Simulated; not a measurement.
# H4Eu2, r2SCAN: a self-consistent calculation at fixed positions

Program: an electronic-structure code (development build), plane waves with its own PAW datasets. The cell is a known structure type with other elements put in, at an estimated volume. It was generated, and needn't be a real material.

## Input

Lengths are in Å, energies in eV and positions fractional. Keys for the starting density, mixing and convergence are left out.

```yaml
crystal:
  lattice:
    - [0.0, 3.572818, 3.572818]
    - [3.572818, 0.0, 3.572818]
    - [3.572818, 3.572818, 0.0]
  atoms:
    - { symbol: H, position: [0.625, 0.625, 0.625] }
    - { symbol: H, position: [0.125, 0.625, 0.625] }
    - { symbol: H, position: [0.625, 0.625, 0.125] }
    - { symbol: H, position: [0.625, 0.125, 0.625] }
    - { symbol: Eu, position: [0.0, 0.0, 0.0] }
    - { symbol: Eu, position: [0.25, 0.25, 0.25] }
kpoints:
  mp_grid: { grid: [4, 4, 4], shift: [0.0, 0.0, 0.0] }
magnetization:
  spin_polarized: false
scf:
  occupations: { method: gaussian, width: 0.0577 }
  lower_state_search: standard
hamiltonian:
  pseudopotentials: { kind: paw }
  xc: r2scan
basis:
  ecutwfc: 500
```

## Result

- Free energy: -17606.6925 eV per cell, -2934.4487 eV per atom (its zero depends on the PAW datasets)
- Energy extrapolated to zero smearing: -17606.6839 eV per cell
- Valence electrons: 38
- k-points at the start of the run: 36 (the crystal's symmetry wasn't imposed)
- Spin: not polarised

Electrons near each atom are the smooth valence density's integral over a sphere (radii in Å: H 0.66, Eu 1.40). The spheres may overlap, only waves up to 11 Å⁻¹ are summed, and the values aren't ionic charges.

| Atom | Electrons |
|---|---|
| H 1 | 0.55 |
| H 2 | 0.55 |
| H 3 | 0.55 |
| H 4 | 0.55 |
| Eu 5 | 14.79 |
| Eu 6 | 14.79 |

Long-wave Fourier components of the smooth valence density, as its integral over the cell times exp(-iG·r), in electrons:

| h k l | d, Å | Re | Im |
|---|---|---|---|
| 0 0 1 | 4.125 | 10.8 | -10.8 |
| 0 1 0 | 4.125 | 10.8 | -10.8 |
| 1 0 0 | 4.125 | 10.8 | -10.8 |
| 1 1 1 | 4.125 | 10.8 | 10.8 |
| 0 1 -1 | 2.526 | 16.4 | 0.00 |
| 1 0 -1 | 2.526 | 16.4 | 0.00 |
| 1 1 2 | 2.526 | 16.4 | 0.00 |
| 1 2 1 | 2.526 | 16.4 | 0.00 |
| 1 -1 0 | 2.526 | 16.4 | 0.00 |
| 2 1 1 | 2.526 | 16.4 | 0.00 |
| 0 1 2 | 2.155 | 7.38 | 7.38 |
| 0 2 1 | 2.155 | 7.38 | 7.38 |
| 1 0 2 | 2.155 | 7.38 | 7.38 |
| 1 1 -1 | 2.155 | 7.38 | -7.38 |

This state isn't known to be the ground state.
